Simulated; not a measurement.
# Au2YGa2, LDA: a self-consistent calculation at fixed positions

Program: an electronic-structure code (development build), plane waves with its own PAW datasets. The cell is a known structure type with other elements put in, at an estimated volume. It was generated, and needn't be a real material.

## Input

Lengths are in Å, energies in eV and positions fractional. Keys for the starting density, mixing and convergence are left out.

```yaml
crystal:
  lattice:
    - [0.0, 4.381259, 0.0]
    - [4.381259, 0.0, 0.0]
    - [2.190629, 2.190629, -5.249458]
  atoms:
    - { symbol: Au, position: [0.75, 0.25, 0.5] }
    - { symbol: Au, position: [0.25, 0.75, 0.5] }
    - { symbol: "Y", position: [0.0, 0.0, 0.0] }
    - { symbol: Ga, position: [0.39, 0.39, 0.22] }
    - { symbol: Ga, position: [0.61, 0.61, 0.78] }
kpoints:
  mp_grid: { grid: [5, 5, 4], shift: [0.5, 0.5, 0.5] }
magnetization:
  spin_polarized: false
scf:
  occupations: { method: cold, width: 0.0293 }
  lower_state_search: "off"
hamiltonian:
  pseudopotentials: { kind: paw }
  xc: lda
basis:
  ecutwfc: 420
```

## Result

- Free energy: -36892.3543 eV per cell, -7378.4709 eV per atom (its zero depends on the PAW datasets)
- Energy extrapolated to zero smearing: -36892.3542 eV per cell
- Valence electrons: 75
- k-points at the start of the run: 30
- Spin: not polarised

Electrons near each atom are the smooth valence density's integral over a sphere (radii in Å: Au 1.40, Y 1.40, Ga 1.40). The spheres may overlap, only waves up to 11 Å⁻¹ are summed, and the values aren't ionic charges.

| Atom | Electrons |
|---|---|
| Au 1 | 17.93 |
| Au 2 | 17.93 |
| Y 3 | 8.76 |
| Ga 4 | 12.30 |
| Ga 5 | 12.30 |

Long-wave Fourier components of the smooth valence density, as its integral over the cell times exp(-iG·r), in electrons:

| h k l | d, Å | Re | Im |
|---|---|---|---|
| 0 0 1 | 5.250 | -19.7 | 0.00 |
| 0 1 0 | 4.043 | -9.20 | 0.00 |
| 0 1 1 | 4.043 | -9.20 | 0.00 |
| 1 0 0 | 4.043 | -9.20 | 0.00 |
| 1 0 1 | 4.043 | -9.20 | 0.00 |
| 1 1 1 | 3.098 | -0.27 | 0.00 |
| 1 -1 0 | 3.098 | -0.26 | 0.00 |
| 0 1 2 | 2.734 | 12.9 | 0.00 |
| 0 1 -1 | 2.734 | 12.9 | 0.00 |
| 1 0 2 | 2.734 | 12.9 | 0.00 |
| 1 0 -1 | 2.734 | 12.9 | 0.00 |
| 1 -1 1 | 2.668 | 28.5 | 0.00 |
| 1 -1 -1 | 2.668 | 28.5 | 0.00 |
| 1 1 0 | 2.668 | 28.5 | 0.00 |

This state isn't known to be the ground state.
